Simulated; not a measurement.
# O2LiCr, HSE06: a self-consistent calculation at fixed positions

Program: an electronic-structure code (development build), plane waves with its own PAW datasets. The cell is strained, with displaced atoms. It was generated, and needn't be a real material.

## Input

Lengths are in Å, energies in eV and positions fractional. Keys for the starting density, mixing and convergence are left out.

```yaml
crystal:
  lattice:
    - [2.895651, 0.000575, 0.008209]
    - [-1.447327, 2.540844, 0.006432]
    - [0.01328, -1.673911, 4.672193]
  atoms:
    - { symbol: O, position: [0.283771, 0.541674, 0.652125] }
    - { symbol: O, position: [0.772639, 0.580016, 0.282672] }
    - { symbol: Li, position: [0.062085, 0.0542, 0.956137] }
    - { symbol: Cr, position: [0.533382, 0.016891, 0.52453], spin: 3.0 }
kpoints:
  mp_grid: { grid: [7, 7, 4], shift: [0, 0, 0] }
magnetization:
  spin_polarized: true
scf:
  occupations: { method: fermi_dirac }
hamiltonian:
  pseudopotentials: { kind: paw }
  xc: hse06
basis:
  ecutwfc: 420
```

## Result

- Free energy: -4716.5533 eV per cell, -1179.1383 eV per atom (its zero depends on the PAW datasets)
- Energy extrapolated to zero smearing: -4716.5533 eV per cell
- Valence electrons: 29
- k-points at the start of the run: 99
- Spin: collinear
- Total spin moment of the cell: about 3.0 μB

Electrons near each atom are the smooth valence density's integral over a sphere (radii in Å: O 0.95, Li 1.40, Cr 1.40). The spheres may overlap, only waves up to 11 Å⁻¹ are summed, and the values aren't ionic charges. The spin moments are the program's own, from other spheres that don't overlap.

| Atom | Electrons | Spin moment, μB |
|---|---|---|
| O 1 | 6.17 | 0.08 |
| O 2 | 5.79 | 0.04 |
| Li 3 | 3.06 | 0.01 |
| Cr 4 | 15.74 | 1.88 |

Long-wave Fourier components of the smooth valence density, as the integral over the cell of the density times exp(-iG·r), in electrons:

| h k l | d, Å | Re | Im |
|---|---|---|---|
| 0 0 1 | 4.679 | -13.4 | 1.40 |
| 0 1 -1 | 2.497 | -4.91 | -2.57 |
| 1 0 0 | 2.481 | -6.73 | 1.09 |
| 1 -1 0 | 2.476 | -5.25 | 1.01 |
| 0 1 0 | 2.396 | 2.45 | 1.44 |
| 1 -1 1 | 2.369 | 2.49 | -4.58 |
| 1 0 -1 | 2.362 | 2.81 | 1.10 |
| 0 0 2 | 2.340 | 4.06 | -3.57 |
| 1 0 1 | 2.054 | 13.9 | -2.47 |
| 0 1 -2 | 2.050 | 11.0 | -3.32 |
| 1 -1 -1 | 2.044 | 13.6 | -0.13 |
| 0 1 1 | 1.892 | -1.85 | 0.96 |
| 1 -1 2 | 1.874 | -1.55 | 5.13 |
| 1 0 -2 | 1.865 | -1.77 | -4.05 |

This state isn't known to be the ground state. A hybrid can settle in a wrong state on a partly filled d or f shell, so these values are doubtful.
